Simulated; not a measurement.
# O6Ti2Hg2F, r2SCAN: a self-consistent calculation at fixed positions

Program: an electronic-structure code (development build), plane waves with its own PAW datasets. The cell is a crystal's, with a point defect. It was generated, and needn't be a real material.

## Input

Lengths are in Å, energies in eV and positions fractional. Keys for the starting density, mixing and convergence are left out.

```yaml
crystal:
  lattice:
    - [2.69233, 4.627771, 0.077082]
    - [-2.74903, 4.660507, 0.015401]
    - [-2.678122, 1.609432, 4.580192]
  atoms:
    - { symbol: O, position: [0.672178, 0.076365, 0.753284] }
    - { symbol: O, position: [0.245677, 0.91989, 0.755156] }
    - { symbol: O, position: [0.834896, 0.50269, 0.751018] }
    - { symbol: O, position: [0.753214, 0.076717, 0.245014] }
    - { symbol: O, position: [0.325485, 0.912701, 0.245555] }
    - { symbol: O, position: [0.173283, 0.494721, 0.246734] }
    - { symbol: Ti, position: [0.002397, 0.003777, 0.003173] }
    - { symbol: Ti, position: [0.495539, 0.005344, 0.498232] }
    - { symbol: Hg, position: [0.24432, 0.493653, 0.745409] }
    - { symbol: Hg, position: [0.753814, 0.493014, 0.252865] }
    - { symbol: F, position: [0.9448, 0.578226, 0.482706] }
kpoints:
  mp_grid: { grid: [4, 5, 4], shift: [0.5, 0.0, 0.5] }
magnetization:
  spin_polarized: false
scf:
  occupations: { method: fermi_dirac }
  lower_state_search: "off"
hamiltonian:
  pseudopotentials: { kind: paw }
  xc: r2scan
basis:
  ecutwfc: 500
```

## Result

- Free energy: -36881.0426 eV per cell, -3352.8221 eV per atom (its zero depends on the PAW datasets)
- Energy extrapolated to zero smearing: -36880.9884 eV per cell
- Valence electrons: 107
- k-points at the start of the run: 40
- Spin: not polarised

Electrons near each atom are the smooth valence density's integral over a sphere (radii in Å: O 0.95, Ti 1.40, Hg 1.40, F 0.96). The spheres may overlap, only waves up to 11 Å⁻¹ are summed, and the values aren't ionic charges.

| Atom | Electrons |
|---|---|
| O 1 | 5.70 |
| O 2 | 5.73 |
| O 3 | 5.81 |
| O 4 | 5.76 |
| O 5 | 5.73 |
| O 6 | 5.74 |
| Ti 7 | 11.91 |
| Ti 8 | 11.62 |
| Hg 9 | 18.77 |
| Hg 10 | 18.65 |
| F 11 | 7.04 |

Long-wave Fourier components of the smooth valence density, as its integral over the cell times exp(-iG·r), in electrons:

| h k l | d, Å | Re | Im |
|---|---|---|---|
| 0 0 1 | 4.594 | -6.08 | -1.04 |
| 1 0 0 | 4.462 | 7.13 | 1.43 |
| 0 1 1 | 4.452 | 6.63 | -2.17 |
| 1 1 0 | 4.374 | -6.60 | 0.77 |
| 0 1 0 | 3.912 | -10.1 | 1.33 |
| 1 1 1 | 3.887 | 0.70 | -2.63 |
| 1 0 -1 | 3.813 | -10.7 | -1.44 |
| 1 0 1 | 2.812 | 26.0 | -1.91 |
| 0 1 2 | 2.770 | 25.1 | 1.87 |
| 1 1 -1 | 2.741 | 35.1 | -0.19 |
| 1 -1 -1 | 2.720 | 29.2 | 3.10 |
| 1 2 1 | 2.705 | 22.2 | 3.45 |
| 2 1 0 | 2.676 | 20.2 | -0.62 |
| 1 1 2 | 2.391 | -3.05 | -0.96 |

This state isn't known to be the ground state.
